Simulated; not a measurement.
# Os2YSi2, PBE: a self-consistent calculation at fixed positions

Program: an electronic-structure code (development build), plane waves with its own PAW datasets. The cell is a known structure type with other elements put in, then strained and with its atoms displaced. It was generated, and needn't be a real material.

## Input

Lengths are in Å, energies in eV and positions fractional. Keys for the starting density, mixing and convergence are left out.

```yaml
crystal:
  lattice:
    - [0.034486, 4.184002, 0.021969]
    - [4.006482, 0.034486, 0.029509]
    - [1.980727, 2.079644, -5.316962]
  atoms:
    - { symbol: Os, position: [0.721674, 0.185025, 0.50256] }
    - { symbol: Os, position: [0.309491, 0.770722, 0.489332] }
    - { symbol: "Y", position: [0.009642, 0.975538, 0.99219] }
    - { symbol: Si, position: [0.38156, 0.385485, 0.23567] }
    - { symbol: Si, position: [0.628589, 0.645663, 0.75467] }
kpoints:
  mp_grid: { grid: [5, 5, 4], shift: [0.5, 0.5, 0.5] }
magnetization:
  spin_polarized: false
scf:
  occupations: { method: fermi_dirac, width: 0.0953 }
  lower_state_search: "off"
hamiltonian:
  pseudopotentials: { kind: paw }
  xc: pbe
basis:
  ecutwfc: 420
```

## Result

- Free energy: -27891.1173 eV per cell, -5578.2235 eV per atom (its zero depends on the PAW datasets)
- Energy extrapolated to zero smearing: -27891.0716 eV per cell
- Valence electrons: 51
- k-points at the start of the run: 50
- Spin: not polarised

Electrons near each atom are the smooth valence density's integral over a sphere (radii in Å: Os 1.40, Y 1.40, Si 1.40). The spheres may overlap, only waves up to 11 Å⁻¹ are summed, and the values aren't ionic charges.

| Atom | Electrons |
|---|---|
| Os 1 | 15.17 |
| Os 2 | 15.10 |
| Y 3 | 8.81 |
| Si 4 | 3.81 |
| Si 5 | 4.10 |

Long-wave Fourier components of the smooth valence density, as its integral over the cell times exp(-iG·r), in electrons:

| h k l | d, Å | Re | Im |
|---|---|---|---|
| 0 0 1 | 5.342 | -17.9 | -0.24 |
| 1 0 0 | 3.909 | -2.13 | 0.29 |
| 1 0 1 | 3.881 | 9.19 | -0.47 |
| 0 1 0 | 3.769 | 9.96 | 2.10 |
| 0 1 1 | 3.733 | -1.24 | 0.69 |
| 1 1 1 | 2.918 | -8.45 | -0.56 |
| 1 -1 0 | 2.869 | -10.2 | 3.22 |
| 1 0 -1 | 2.726 | 10.8 | -1.21 |
| 1 0 2 | 2.698 | 2.44 | 0.37 |
| 0 1 -1 | 2.681 | 0.59 | -0.26 |
| 0 0 2 | 2.671 | 18.7 | 1.12 |
| 0 1 2 | 2.642 | 8.00 | 1.61 |
| 1 1 0 | 2.580 | 17.2 | 0.98 |
| 1 1 2 | 2.541 | 17.5 | 2.03 |

This state isn't known to be the ground state.
